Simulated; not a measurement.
# F14V2, revPBE: a self-consistent calculation at fixed positions

Program: an electronic-structure code (development build), plane waves with its own PAW datasets. The cell is a known structure type with other elements put in, then strained and with its atoms displaced. It was generated, and needn't be a real material.

## Input

Lengths are in Å, energies in eV and positions fractional. Keys for the starting density, mixing and convergence are left out.

```yaml
crystal:
  lattice:
    - [-8.021575, -0.032686, 0.040019]
    - [-0.030643, -4.139772, 2.827428]
    - [0.002529, 4.190798, 2.90114]
  atoms:
    - { symbol: F, position: [0.930828, 0.166052, 0.342006] }
    - { symbol: F, position: [0.071479, 0.343425, 0.167341] }
    - { symbol: F, position: [0.569639, 0.668028, 0.839359] }
    - { symbol: F, position: [0.429259, 0.839549, 0.668498] }
    - { symbol: V, position: [0.999319, 0.995893, 0.998335] }
    - { symbol: V, position: [0.502159, 0.50123, 0.502517] }
    - { symbol: F, position: [0.168229, 0.918703, 0.163399] }
    - { symbol: F, position: [0.834307, 0.157932, 0.915934] }
    - { symbol: F, position: [0.335752, 0.410208, 0.660246] }
    - { symbol: F, position: [0.663728, 0.658023, 0.414265] }
    - { symbol: F, position: [0.998466, 0.298911, 0.296178] }
    - { symbol: F, position: [0.500068, 0.78721, 0.787993] }
    - { symbol: F, position: [0.885159, 0.937751, 0.261064] }
    - { symbol: F, position: [0.118014, 0.262025, 0.937104] }
    - { symbol: F, position: [0.615503, 0.437634, 0.759276] }
    - { symbol: F, position: [0.384207, 0.759492, 0.433522] }
kpoints:
  mp_grid: { grid: [3, 4, 4], shift: [0.5, 0.5, 0.0] }
magnetization:
  spin_polarized: false
scf:
  occupations: { method: gaussian, width: 0.035 }
  lower_state_search: "off"
hamiltonian:
  pseudopotentials: { kind: paw }
  xc: revpbe
basis:
  ecutwfc: 420
```

## Result

- Free energy: -16990.8802 eV per cell, -1061.9300 eV per atom (its zero depends on the PAW datasets)
- Energy extrapolated to zero smearing: -16990.8717 eV per cell
- Valence electrons: 124
- k-points at the start of the run: 24
- Spin: not polarised

Electrons near each atom are the smooth valence density's integral over a sphere (radii in Å: F 0.96, V 1.40). The spheres may overlap, only waves up to 11 Å⁻¹ are summed, and the values aren't ionic charges.

| Atom | Electrons |
|---|---|
| F 1 | 10.02 |
| F 2 | 9.84 |
| F 3 | 10.32 |
| F 4 | 10.02 |
| V 5 | 16.96 |
| V 6 | 17.85 |
| F 7 | 6.82 |
| F 8 | 6.83 |
| F 9 | 6.82 |
| F 10 | 6.85 |
| F 11 | 10.98 |
| F 12 | 11.57 |
| F 13 | 7.85 |
| F 14 | 7.73 |
| F 15 | 7.84 |
| F 16 | 7.68 |

Long-wave Fourier components of the smooth valence density, as its integral over the cell times exp(-iG·r), in electrons:

| h k l | d, Å | Re | Im |
|---|---|---|---|
| 1 0 0 | 8.021 | -0.27 | -0.09 |
| 0 0 1 | 4.759 | -0.45 | 0.08 |
| 0 1 0 | 4.681 | -0.43 | 0.28 |
| 0 1 -1 | 4.165 | 32.2 | 0.22 |
| 1 0 1 | 4.100 | 32.7 | -36.7 |
| 1 0 -1 | 4.087 | 32.9 | 36.3 |
| 1 1 0 | 4.065 | 32.6 | -36.4 |
| 1 -1 0 | 4.020 | 32.8 | 36.0 |
| 2 0 0 | 4.011 | 36.6 | -0.02 |
| 1 1 -1 | 3.709 | -1.97 | 0.64 |
| 1 -1 1 | 3.684 | 1.73 | 0.69 |
| 2 0 1 | 3.072 | 1.08 | -15.0 |
| 2 1 0 | 3.065 | -2.47 | 17.0 |
| 2 0 -1 | 3.061 | -2.41 | -15.7 |

This state isn't known to be the ground state.
